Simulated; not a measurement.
# KS3Co, r2SCAN: a self-consistent calculation at fixed positions

Program: an electronic-structure code (development build), plane waves with its own PAW datasets. The cell is a known structure type with other elements put in, at an estimated volume. It was generated, and needn't be a real material.

## Input

Lengths are in Å, energies in eV and positions fractional. Keys for the starting density, mixing and convergence are left out.

```yaml
crystal:
  lattice:
    - [4.496454, 0.0, 0.0]
    - [0.0, 4.496454, 0.0]
    - [0.0, 0.0, 4.496454]
  atoms:
    - { symbol: K, position: [0.0, 0.0, 0.0] }
    - { symbol: S, position: [0.0, 0.5, 0.5] }
    - { symbol: S, position: [0.5, 0.0, 0.5] }
    - { symbol: S, position: [0.5, 0.5, 0.0] }
    - { symbol: Co, position: [0.5, 0.5, 0.5] }
kpoints:
  mp_grid: { grid: [4, 4, 4], shift: [0.0, 0.0, 0.0] }
magnetization:
  spin_polarized: false
scf:
  occupations: { method: methfessel_paxton, width: 0.0115 }
  lower_state_search: "off"
hamiltonian:
  pseudopotentials: { kind: paw }
  xc: r2scan
basis:
  ecutwfc: 500
```

## Result

- Free energy: -9391.9737 eV per cell, -1878.3947 eV per atom (its zero depends on the PAW datasets)
- Energy extrapolated to zero smearing: -9391.9737 eV per cell
- Valence electrons: 44
- k-points at the start of the run: 10
- Spin: not polarised

Electrons near each atom are the smooth valence density's integral over a sphere (radii in Å: K 1.40, S 1.32, Co 1.39). The spheres may overlap, only waves up to 11 Å⁻¹ are summed, and the values aren't ionic charges.

| Atom | Electrons |
|---|---|
| K 1 | 7.84 |
| S 2 | 5.28 |
| S 3 | 5.28 |
| S 4 | 5.28 |
| Co 5 | 17.20 |

Long-wave Fourier components of the smooth valence density, as its integral over the cell times exp(-iG·r), in electrons:

| h k l | d, Å | Re | Im |
|---|---|---|---|
| 0 0 1 | 4.497 | -12.0 | 0.00 |
| 0 1 0 | 4.497 | -12.0 | 0.00 |
| 1 0 0 | 4.497 | -12.0 | 0.00 |
| 0 1 1 | 3.179 | 15.3 | 0.00 |
| 0 1 -1 | 3.179 | 15.3 | 0.00 |
| 1 0 1 | 3.179 | 15.3 | 0.00 |
| 1 0 -1 | 3.179 | 15.3 | 0.00 |
| 1 1 0 | 3.179 | 15.3 | 0.00 |
| 1 -1 0 | 3.179 | 15.3 | 0.00 |
| 1 1 1 | 2.596 | -1.50 | 0.00 |
| 1 1 -1 | 2.596 | -1.50 | 0.00 |
| 1 -1 1 | 2.596 | -1.50 | 0.00 |
| 1 -1 -1 | 2.596 | -1.50 | 0.00 |
| 0 0 2 | 2.248 | 17.9 | 0.00 |

This state isn't known to be the ground state.
